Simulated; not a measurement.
# Ge2BLi4, PBE: a self-consistent calculation at fixed positions

Program: an electronic-structure code (development build), plane waves with its own PAW datasets. The cell is strained, with displaced atoms. It was generated, and needn't be a real material.

## Input

Lengths are in Å, energies in eV and positions fractional. Keys for the starting density, mixing and convergence are left out.

```yaml
crystal:
  lattice:
    - [4.390578, -0.094509, -0.044998]
    - [-2.277136, 3.934554, -0.012962]
    - [-2.284178, 1.286961, 6.232299]
  atoms:
    - { symbol: Ge, position: [0.437264, 0.578185, 0.25501] }
    - { symbol: Ge, position: [0.292405, 0.809663, 0.780401] }
    - { symbol: B, position: [0.134218, 0.943668, 0.383682] }
    - { symbol: Li, position: [0.874141, 0.177574, 0.510161] }
    - { symbol: Li, position: [0.604785, 0.278762, 0.078708] }
    - { symbol: Li, position: [0.023886, 0.037874, 0.960031] }
    - { symbol: Li, position: [0.495482, 0.460918, 0.650862] }
kpoints:
  mp_grid: { grid: [5, 5, 3], shift: [0.5, 0.0, 0.5] }
magnetization:
  spin_polarized: false
scf:
  occupations: { method: cold, width: 0.0474 }
  lower_state_search: "off"
hamiltonian:
  pseudopotentials: { kind: paw }
  xc: pbe
basis:
  ecutwfc: 420
```

## Result

- Free energy: -9563.5455 eV per cell, -1366.2208 eV per atom (its zero depends on the PAW datasets)
- Energy extrapolated to zero smearing: -9563.5452 eV per cell
- Valence electrons: 43
- k-points at the start of the run: 38
- Spin: not polarised

Electrons near each atom are the smooth valence density's integral over a sphere (radii in Å: Ge 1.40, B 1.15, Li 1.40). The spheres may overlap, only waves up to 11 Å⁻¹ are summed, and the values aren't ionic charges.

| Atom | Electrons |
|---|---|
| Ge 1 | 12.77 |
| Ge 2 | 12.83 |
| B 3 | 2.27 |
| Li 4 | 2.72 |
| Li 5 | 2.74 |
| Li 6 | 2.75 |
| Li 7 | 2.92 |

Long-wave Fourier components of the smooth valence density, as its integral over the cell times exp(-iG·r), in electrons:

| h k l | d, Å | Re | Im |
|---|---|---|---|
| 0 0 1 | 6.220 | 0.83 | -0.13 |
| 0 1 0 | 3.817 | -3.32 | 11.0 |
| 1 -1 -1 | 3.817 | -9.88 | 13.0 |
| 1 0 0 | 3.659 | -11.8 | -13.5 |
| 1 -1 0 | 3.580 | -0.78 | 5.33 |
| 0 1 1 | 3.562 | -2.89 | 12.4 |
| 1 0 -1 | 3.514 | -6.43 | -7.41 |
| 0 0 2 | 3.110 | -15.0 | 3.06 |
| 0 1 -1 | 3.013 | 5.96 | -9.24 |
| 1 -1 -2 | 3.002 | 3.35 | -2.69 |
| 1 0 1 | 2.886 | 4.70 | 3.98 |
| 1 0 -2 | 2.682 | 7.76 | 10.3 |
| 1 -1 1 | 2.682 | 5.10 | -14.9 |
| 0 1 2 | 2.666 | 2.02 | -10.3 |

This state isn't known to be the ground state.
